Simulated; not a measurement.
# O6W2, a composed functional: a self-consistent calculation at fixed positions

Program: an electronic-structure code (development build), plane waves with its own PAW datasets. The cell is strained, with displaced atoms. It was generated, and needn't be a real material.

## Input

Lengths are in Å, energies in eV and positions fractional. Keys for the starting density, mixing and convergence are left out.

```yaml
crystal:
  lattice:
    - [5.55467277, -0.06677971, -0.00025043]
    - [-0.06677971, 5.59525888, 0.05775127]
    - [-0.00016874, 0.03891301, 3.8118995]
  atoms:
    - { symbol: O, position: [0.24718658, 0.24250149, 0.46600938] }
    - { symbol: O, position: [0.74622094, 0.75266518, 0.52015358] }
    - { symbol: W, position: [0.25049276, 0.24955662, 0.93536179], spin: 1.0 }
    - { symbol: W, position: [0.74254457, 0.7262309, 0.06969716], spin: 1.0 }
    - { symbol: O, position: [0.00426093, 0.99555602, 0.99987423] }
    - { symbol: O, position: [0.49511976, 0.99546141, 0.98742149] }
    - { symbol: O, position: [0.50546765, 0.49666077, 0.98993889] }
    - { symbol: O, position: [0.00217256, 0.49958368, 0.981173] }
kpoints:
  mp_grid: { grid: [3, 3, 5], shift: [0.5, 0.5, 0.0] }
magnetization:
  spin_polarized: true
scf:
  occupations: { method: fermi_dirac }
hamiltonian:
  pseudopotentials: { kind: paw }
  xc: { exchange: r2scan, correlation: pbe }
basis:
  ecutwfc: 500
```

## Result

- Free energy: -24203.5770 eV per cell, -3025.4471 eV per atom (its zero depends on the PAW datasets)
- Energy extrapolated to zero smearing: -24203.5768 eV per cell
- Valence electrons: 64
- k-points at the start of the run: 23
- Spin: collinear, with every site's spin moment under 0.01 μB

Electrons near each atom are the smooth valence density's integral over a sphere (radii in Å: O 0.95, W 1.40). The spheres may overlap, only waves up to 11 Å⁻¹ are summed, and the values aren't ionic charges.

| Atom | Electrons |
|---|---|
| O 1 | 5.86 |
| O 2 | 5.89 |
| W 3 | 13.04 |
| W 4 | 13.21 |
| O 5 | 5.71 |
| O 6 | 5.69 |
| O 7 | 5.84 |
| O 8 | 5.74 |

Long-wave Fourier components of the smooth valence density, as its integral over the cell times exp(-iG·r), in electrons:

| h k l | d, Å | Re | Im |
|---|---|---|---|
| 0 1 0 | 5.593 | -1.14 | 0.05 |
| 1 0 0 | 5.553 | -0.54 | -0.25 |
| 1 -1 0 | 3.989 | 28.1 | -1.43 |
| 1 1 0 | 3.894 | -27.6 | -2.44 |
| 0 0 1 | 3.811 | 26.1 | 0.63 |
| 0 1 1 | 3.180 | 3.32 | -0.10 |
| 1 0 1 | 3.143 | 4.25 | -0.31 |
| 1 0 -1 | 3.142 | -4.86 | -0.32 |
| 0 1 -1 | 3.120 | -5.71 | -0.05 |
| 0 2 0 | 2.797 | -4.10 | -1.60 |
| 2 0 0 | 2.777 | -4.33 | -1.32 |
| 1 -1 -1 | 2.776 | 3.60 | 0.03 |
| 1 1 1 | 2.744 | -3.61 | -1.17 |
| 1 -1 1 | 2.736 | 2.92 | -2.21 |

This state isn't known to be the ground state.
